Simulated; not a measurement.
# Ag3Mn, a composed functional +U: a self-consistent calculation at fixed positions

Program: an electronic-structure code (development build), plane waves with its own PAW datasets. The cell is a known structure type with other elements put in, then strained and with its atoms displaced. It was generated, and needn't be a real material.

## Input

Lengths are in Å, energies in eV and positions fractional. Keys for the starting density, mixing and convergence are left out.

```yaml
crystal:
  lattice:
    - [4.045905, 0.002762, -0.03447]
    - [0.002762, 4.08125, 0.022044]
    - [-0.03447, 0.022044, 4.037507]
  atoms:
    - { symbol: Ag, position: [0.997414, 0.518752, 0.529644] }
    - { symbol: Ag, position: [0.491329, 0.007962, 0.504184] }
    - { symbol: Ag, position: [0.486026, 0.52982, 0.017523] }
    - { symbol: Mn, position: [0.981857, 0.997982, 0.998623] }
kpoints:
  mp_grid: { grid: [5, 5, 5], shift: [0.0, 0.0, 0.5] }
magnetization:
  spin_polarized: false
scf:
  occupations: { method: fermi_dirac }
  lower_state_search: "off"
hamiltonian:
  pseudopotentials: { kind: paw }
  xc:
    exchange: { pbe: { weight: 1.0, kappa: 1.18, mu: 0.1097 } }
    correlation: pbe
  hubbard:
    projectors: all-electron-ortho-atomic
    sites: [{ species: Mn, l: d, u: 5.91, j: 0.72 }]
basis:
  ecutwfc: 420
```

## Result

- Free energy: -26363.3796 eV per cell, -6590.8449 eV per atom (its zero depends on the PAW datasets)
- Energy extrapolated to zero smearing: -26363.3576 eV per cell
- Valence electrons: 72
- k-points at the start of the run: 63
- Spin: not polarised

Electrons near each atom are the smooth valence density's integral over a sphere (radii in Å: Ag 1.40, Mn 1.40). The spheres may overlap, only waves up to 11 Å⁻¹ are summed, and the values aren't ionic charges.

| Atom | Electrons |
|---|---|
| Ag 1 | 18.14 |
| Ag 2 | 18.14 |
| Ag 3 | 18.14 |
| Mn 4 | 14.15 |

Eigenvalues of the Hubbard occupation matrices (for one spin):

- Mn 4 3d: 0.04 0.04 0.94 0.94 0.94

Long-wave Fourier components of the smooth valence density, as its integral over the cell times exp(-iG·r), in electrons:

| h k l | d, Å | Re | Im |
|---|---|---|---|
| 0 1 0 | 4.081 | -2.61 | 3.98 |
| 1 0 0 | 4.045 | -2.94 | -0.52 |
| 0 0 1 | 4.037 | -2.78 | 1.63 |
| 0 1 1 | 2.886 | -2.10 | 1.08 |
| 1 0 -1 | 2.882 | -1.71 | -2.82 |
| 1 1 0 | 2.875 | -2.17 | 1.25 |
| 1 -1 0 | 2.871 | -2.42 | 1.43 |
| 0 1 -1 | 2.854 | -2.06 | 2.10 |
| 1 0 1 | 2.833 | -1.95 | 3.88 |
| 1 -1 -1 | 2.362 | 37.9 | 9.17 |
| 1 1 -1 | 2.347 | 39.0 | 2.30 |
| 1 1 1 | 2.337 | 38.2 | -3.99 |
| 1 -1 1 | 2.318 | 38.4 | 2.85 |
| 0 2 0 | 2.041 | 32.3 | -5.79 |

This state isn't known to be the ground state.
